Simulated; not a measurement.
# HfCs2Cl6, PBE: a self-consistent calculation at fixed positions

Program: an electronic-structure code (development build), plane waves with its own PAW datasets. The cell is a known structure type with other elements put in, at an estimated volume. It was generated, and needn't be a real material.

## Input

Lengths are in Å, energies in eV and positions fractional. Keys for the starting density, mixing and convergence are left out.

```yaml
crystal:
  lattice:
    - [0.0, 5.309153, 5.309153]
    - [5.309153, 0.0, 5.309153]
    - [5.309153, 5.309153, 0.0]
  atoms:
    - { symbol: Hf, position: [0.0, 0.0, 0.0] }
    - { symbol: Cs, position: [0.25, 0.25, 0.25] }
    - { symbol: Cs, position: [0.75, 0.75, 0.75] }
    - { symbol: Cl, position: [0.765, 0.235, 0.235] }
    - { symbol: Cl, position: [0.235, 0.765, 0.235] }
    - { symbol: Cl, position: [0.235, 0.765, 0.765] }
    - { symbol: Cl, position: [0.765, 0.235, 0.765] }
    - { symbol: Cl, position: [0.235, 0.235, 0.765] }
    - { symbol: Cl, position: [0.765, 0.765, 0.235] }
kpoints:
  mp_grid: { grid: [3, 3, 3], shift: [0.0, 0.0, 0.0] }
magnetization:
  spin_polarized: false
scf:
  occupations: { method: cold, width: 0.0474 }
  lower_state_search: "off"
hamiltonian:
  pseudopotentials: { kind: paw }
  xc: pbe
basis:
  ecutwfc: 420
```

## Result

- Free energy: -33558.1880 eV per cell, -3728.6876 eV per atom (its zero depends on the PAW datasets)
- Energy extrapolated to zero smearing: -33558.1880 eV per cell
- Valence electrons: 86
- k-points at the start of the run: 4
- Spin: not polarised

Electrons near each atom are the smooth valence density's integral over a sphere (radii in Å: Hf 1.40, Cs 1.40, Cl 1.28). The spheres may overlap, only waves up to 11 Å⁻¹ are summed, and the values aren't ionic charges.

| Atom | Electrons |
|---|---|
| Hf 1 | 23.84 |
| Cs 2 | 6.68 |
| Cs 3 | 6.68 |
| Cl 4 | 6.23 |
| Cl 5 | 6.23 |
| Cl 6 | 6.23 |
| Cl 7 | 6.23 |
| Cl 8 | 6.23 |
| Cl 9 | 6.23 |

Long-wave Fourier components of the smooth valence density, as its integral over the cell times exp(-iG·r), in electrons:

| h k l | d, Å | Re | Im |
|---|---|---|---|
| 0 0 1 | 6.130 | 26.3 | 0.00 |
| 0 1 0 | 6.130 | 26.3 | 0.00 |
| 1 0 0 | 6.130 | 26.3 | 0.00 |
| 1 1 1 | 6.130 | 26.3 | 0.00 |
| 0 1 1 | 5.309 | 21.7 | 0.00 |
| 1 0 1 | 5.309 | 21.7 | 0.00 |
| 1 1 0 | 5.309 | 21.7 | 0.00 |
| 0 1 -1 | 3.754 | 19.3 | 0.00 |
| 1 0 -1 | 3.754 | 19.3 | 0.00 |
| 1 1 2 | 3.754 | 19.3 | 0.00 |
| 1 -1 0 | 3.754 | 19.3 | 0.00 |
| 1 2 1 | 3.754 | 19.3 | 0.00 |
| 2 1 1 | 3.754 | 19.3 | 0.00 |
| 0 1 2 | 3.201 | 17.2 | 0.00 |

This state isn't known to be the ground state.
